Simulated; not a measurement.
# Cu2Na2Te2, PBE: a self-consistent calculation at fixed positions

Program: an electronic-structure code (development build), plane waves with its own PAW datasets. The cell is a slab in vacuum. It was generated, and needn't be a real material.

## Input

Lengths are in Å, energies in eV and positions fractional. Keys for the starting density, mixing and convergence are left out.

```yaml
crystal:
  lattice:
    - [4.350418, 0.0, 0.0]
    - [-0.082337, -4.305004, 0.0]
    - [0.0, 0.0, 15.855931]
  atoms:
    - { symbol: Cu, position: [0.238466, 0.726952, 0.317631] }
    - { symbol: Cu, position: [0.785379, 0.278637, 0.321542] }
    - { symbol: Na, position: [0.243674, 0.225834, 0.168882] }
    - { symbol: Na, position: [0.745966, 0.762864, 0.025168] }
    - { symbol: Te, position: [0.281763, 0.216335, 0.420329] }
    - { symbol: Te, position: [0.761876, 0.732195, 0.202526] }
kpoints:
  mp_grid: { grid: [4, 4, 1], shift: [0.0, 0.0, 0.0] }
magnetization:
  spin_polarized: false
scf:
  occupations: { method: fermi_dirac }
  lower_state_search: "off"
hamiltonian:
  pseudopotentials: { kind: paw }
  xc: pbe
basis:
  ecutwfc: 420
```

## Result

- Free energy: -30183.9789 eV per cell, -5030.6631 eV per atom (its zero depends on the PAW datasets)
- Energy extrapolated to zero smearing: -30183.9223 eV per cell
- Valence electrons: 88
- k-points at the start of the run: 10
- Spin: not polarised

Electrons near each atom are the smooth valence density's integral over a sphere (radii in Å: Cu 1.40, Na 1.40, Te 1.40). The spheres may overlap, only waves up to 11 Å⁻¹ are summed, and the values aren't ionic charges.

| Atom | Electrons |
|---|---|
| Cu 1 | 18.34 |
| Cu 2 | 18.34 |
| Na 3 | 8.30 |
| Na 4 | 8.22 |
| Te 5 | 14.07 |
| Te 6 | 14.17 |

Long-wave Fourier components of the smooth valence density, as its integral over the cell times exp(-iG·r), in electrons:

| h k l | d, Å | Re | Im |
|---|---|---|---|
| 0 0 1 | 15.856 | -12.1 | -65.6 |
| 0 0 2 | 7.928 | -24.0 | 22.1 |
| 0 0 3 | 5.285 | 21.1 | 0.66 |
| 1 0 0 | 4.350 | 3.49 | -0.12 |
| 0 1 0 | 4.305 | -2.45 | 0.38 |
| 1 0 1 | 4.195 | 0.23 | 12.9 |
| 1 0 -1 | 4.195 | 0.22 | 21.5 |
| 0 1 1 | 4.155 | 1.58 | 21.4 |
| 0 1 -1 | 4.155 | 0.03 | 13.8 |
| 0 0 4 | 3.964 | -3.81 | -8.31 |
| 1 0 2 | 3.813 | 6.39 | -2.66 |
| 1 0 -2 | 3.813 | -16.7 | -4.81 |
| 0 1 2 | 3.783 | 17.7 | -7.53 |
| 0 1 -2 | 3.783 | -6.59 | -2.79 |

This state isn't known to be the ground state.
